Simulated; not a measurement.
# Mg2Na2Sb2Li4O8Ga4, a composed functional: a self-consistent calculation at fixed positions

Program: an electronic-structure code (development build), plane waves with its own PAW datasets. The cell is a stack of two films. It was generated, and needn't be a real material.

## Input

Lengths are in Å, energies in eV and positions fractional. Keys for the starting density, mixing and convergence are left out.

```yaml
crystal:
  lattice:
    - [4.834842, 0.125397, -0.048435]
    - [-0.181863, -6.830132, 0.148628]
    - [-0.103685, -0.219379, 10.716875]
  atoms:
    - { symbol: Mg, position: [0.751994, 0.027617, 0.126534] }
    - { symbol: Mg, position: [0.243275, 0.03043, 0.356174] }
    - { symbol: Na, position: [0.246331, 0.664401, 0.115757] }
    - { symbol: Na, position: [0.742733, 0.389793, 0.355538] }
    - { symbol: Sb, position: [0.256662, 0.247642, 0.12086] }
    - { symbol: Sb, position: [0.756133, 0.808196, 0.354954] }
    - { symbol: Li, position: [0.038728, 0.058188, 0.825332] }
    - { symbol: Li, position: [0.52361, 0.806659, 0.901166] }
    - { symbol: Li, position: [0.527141, 0.563325, 0.655112] }
    - { symbol: Li, position: [0.039274, 0.304583, 0.573787] }
    - { symbol: O, position: [0.901497, 0.036953, 0.644112] }
    - { symbol: O, position: [0.403444, 0.814798, 0.576995] }
    - { symbol: O, position: [0.409176, 0.542206, 0.830416] }
    - { symbol: O, position: [0.88001, 0.321452, 0.899413] }
    - { symbol: Ga, position: [0.53945, 0.05845, 0.656195] }
    - { symbol: Ga, position: [0.030124, 0.796976, 0.569491] }
    - { symbol: Ga, position: [0.030788, 0.550775, 0.814162] }
    - { symbol: Ga, position: [0.529089, 0.30308, 0.903892] }
    - { symbol: O, position: [0.423692, 0.067551, 0.809508] }
    - { symbol: O, position: [0.933486, 0.79136, 0.903826] }
    - { symbol: O, position: [0.920663, 0.565765, 0.657304] }
    - { symbol: O, position: [0.412019, 0.29028, 0.571463] }
kpoints:
  mp_grid: { grid: [4, 3, 2], shift: [0.5, 0.5, 0.0] }
magnetization:
  spin_polarized: false
scf:
  occupations: { method: fermi_dirac }
  lower_state_search: "off"
hamiltonian:
  pseudopotentials: { kind: paw }
  xc: { exchange: r2scan, correlation: pbe }
basis:
  ecutwfc: 500
```

## Result

- Free energy: -40367.4848 eV per cell, -1834.8857 eV per atom (its zero depends on the PAW datasets)
- Energy extrapolated to zero smearing: -40367.4847 eV per cell
- Valence electrons: 180
- k-points at the start of the run: 12
- Spin: not polarised

Electrons near each atom are the smooth valence density's integral over a sphere (radii in Å: Mg 1.40, Na 1.40, Sb 1.40, Li 1.40, O 0.95, Ga 1.40). The spheres may overlap, only waves up to 11 Å⁻¹ are summed, and the values aren't ionic charges.

| Atom | Electrons |
|---|---|
| Mg 1 | 8.80 |
| Mg 2 | 8.79 |
| Na 3 | 8.22 |
| Na 4 | 8.21 |
| Sb 5 | 13.24 |
| Sb 6 | 13.28 |
| Li 7 | 3.44 |
| Li 8 | 3.07 |
| Li 9 | 3.51 |
| Li 10 | 3.37 |
| O 11 | 5.80 |
| O 12 | 5.76 |
| O 13 | 5.79 |
| O 14 | 5.84 |
| Ga 15 | 13.44 |
| Ga 16 | 12.87 |
| Ga 17 | 13.22 |
| Ga 18 | 13.10 |
| O 19 | 5.83 |
| O 20 | 5.61 |
| O 21 | 5.85 |
| O 22 | 5.66 |

Long-wave Fourier components of the smooth valence density, as its integral over the cell times exp(-iG·r), in electrons:

| h k l | d, Å | Re | Im |
|---|---|---|---|
| 0 0 1 | 10.708 | -2.88 | 26.5 |
| 0 1 0 | 6.819 | 11.5 | -2.42 |
| 0 1 1 | 5.863 | -16.6 | -31.2 |
| 0 1 -1 | 5.647 | -16.4 | -9.49 |
| 0 0 2 | 5.354 | -6.97 | -1.56 |
| 1 0 0 | 4.829 | -0.07 | 0.38 |
| 1 0 -1 | 4.432 | -4.45 | -8.32 |
| 1 0 1 | 4.373 | -3.04 | -9.91 |
| 0 1 2 | 4.298 | -0.26 | -17.3 |
| 0 1 -2 | 4.129 | 2.06 | 18.9 |
| 1 -1 0 | 4.041 | -4.26 | -21.0 |
| 1 1 0 | 3.848 | -15.5 | 28.6 |
| 1 -1 -1 | 3.831 | -12.6 | 35.8 |
| 1 -1 1 | 3.732 | 9.38 | -8.75 |

This state isn't known to be the ground state.
